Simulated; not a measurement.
# K4Na2Al2F12, PBE: a self-consistent calculation at fixed positions

Program: an electronic-structure code (development build), plane waves with its own PAW datasets. The cell is a slab in vacuum. It was generated, and needn't be a real material.

## Input

Lengths are in Å, energies in eV and positions fractional. Keys for the starting density, mixing and convergence are left out.

```yaml
crystal:
  lattice:
    - [5.559267, 0.0, 0.0]
    - [0.006451, 8.020519, 0.0]
    - [0.0, 0.0, 17.440572]
  atoms:
    - { symbol: K, position: [0.60971, 0.356867, 0.038631] }
    - { symbol: K, position: [0.104434, 0.861096, 0.19326] }
    - { symbol: K, position: [0.618631, 0.847324, 0.032795] }
    - { symbol: K, position: [0.124754, 0.357087, 0.196814] }
    - { symbol: Na, position: [0.122343, 0.592713, 0.043176] }
    - { symbol: Na, position: [0.620697, 0.112989, 0.19916] }
    - { symbol: Al, position: [0.114576, 0.107064, 0.037191] }
    - { symbol: Al, position: [0.601393, 0.617662, 0.203024] }
    - { symbol: F, position: [0.327503, 0.113769, 0.117417] }
    - { symbol: F, position: [0.846644, 0.604226, 0.271638] }
    - { symbol: F, position: [0.839148, 0.606277, 0.132683] }
    - { symbol: F, position: [0.359601, 0.093065, 0.297477] }
    - { symbol: F, position: [0.391106, 0.60498, 0.12447] }
    - { symbol: F, position: [0.908825, 0.11034, 0.289909] }
    - { symbol: F, position: [0.881974, 0.114178, 0.113629] }
    - { symbol: F, position: [0.39278, 0.599654, 0.27157] }
    - { symbol: F, position: [0.122713, 0.326881, 0.032236] }
    - { symbol: F, position: [0.627966, 0.843565, 0.20363] }
    - { symbol: F, position: [0.107254, 0.89817, 0.033578] }
    - { symbol: F, position: [0.622331, 0.382551, 0.202558] }
kpoints:
  mp_grid: { grid: [3, 3, 1], shift: [0.5, 0.0, 0.0] }
magnetization:
  spin_polarized: false
scf:
  occupations: { method: fermi_dirac }
  lower_state_search: "off"
hamiltonian:
  pseudopotentials: { kind: paw }
  xc: pbe
basis:
  ecutwfc: 420
```

## Result

- Free energy: -19915.9375 eV per cell, -995.7969 eV per atom (its zero depends on the PAW datasets)
- Energy extrapolated to zero smearing: -19915.7818 eV per cell
- Valence electrons: 144
- k-points at the start of the run: 5
- Spin: not polarised

Electrons near each atom are the smooth valence density's integral over a sphere (radii in Å: K 1.40, Na 1.40, Al 1.40, F 0.96). The spheres may overlap, only waves up to 11 Å⁻¹ are summed, and the values aren't ionic charges.

| Atom | Electrons |
|---|---|
| K 1 | 7.84 |
| K 2 | 7.85 |
| K 3 | 7.82 |
| K 4 | 7.85 |
| Na 5 | 8.51 |
| Na 6 | 8.71 |
| Al 7 | 4.10 |
| Al 8 | 5.05 |
| F 9 | 6.75 |
| F 10 | 6.69 |
| F 11 | 6.77 |
| F 12 | 6.47 |
| F 13 | 6.78 |
| F 14 | 6.49 |
| F 15 | 6.75 |
| F 16 | 6.77 |
| F 17 | 6.77 |
| F 18 | 6.76 |
| F 19 | 6.78 |
| F 20 | 6.75 |

Long-wave Fourier components of the smooth valence density, as its integral over the cell times exp(-iG·r), in electrons:

| h k l | d, Å | Re | Im |
|---|---|---|---|
| 0 0 1 | 17.441 | 69.3 | -97.7 |
| 0 0 2 | 8.720 | -20.5 | -58.7 |
| 0 1 0 | 8.021 | -0.06 | -2.18 |
| 0 1 1 | 7.287 | -5.00 | -0.16 |
| 0 1 -1 | 7.287 | -0.90 | 1.40 |
| 0 1 2 | 5.903 | -1.78 | 4.80 |
| 0 1 -2 | 5.903 | -2.96 | -1.75 |
| 0 0 3 | 5.814 | -4.43 | -0.72 |
| 1 0 0 | 5.559 | 0.56 | 0.29 |
| 1 0 1 | 5.297 | 9.71 | 0.12 |
| 1 0 -1 | 5.297 | -0.13 | -7.95 |
| 0 1 3 | 4.707 | 0.17 | 1.45 |
| 0 1 -3 | 4.707 | 0.76 | -1.21 |
| 1 0 2 | 4.688 | 11.5 | -11.8 |

This state isn't known to be the ground state.
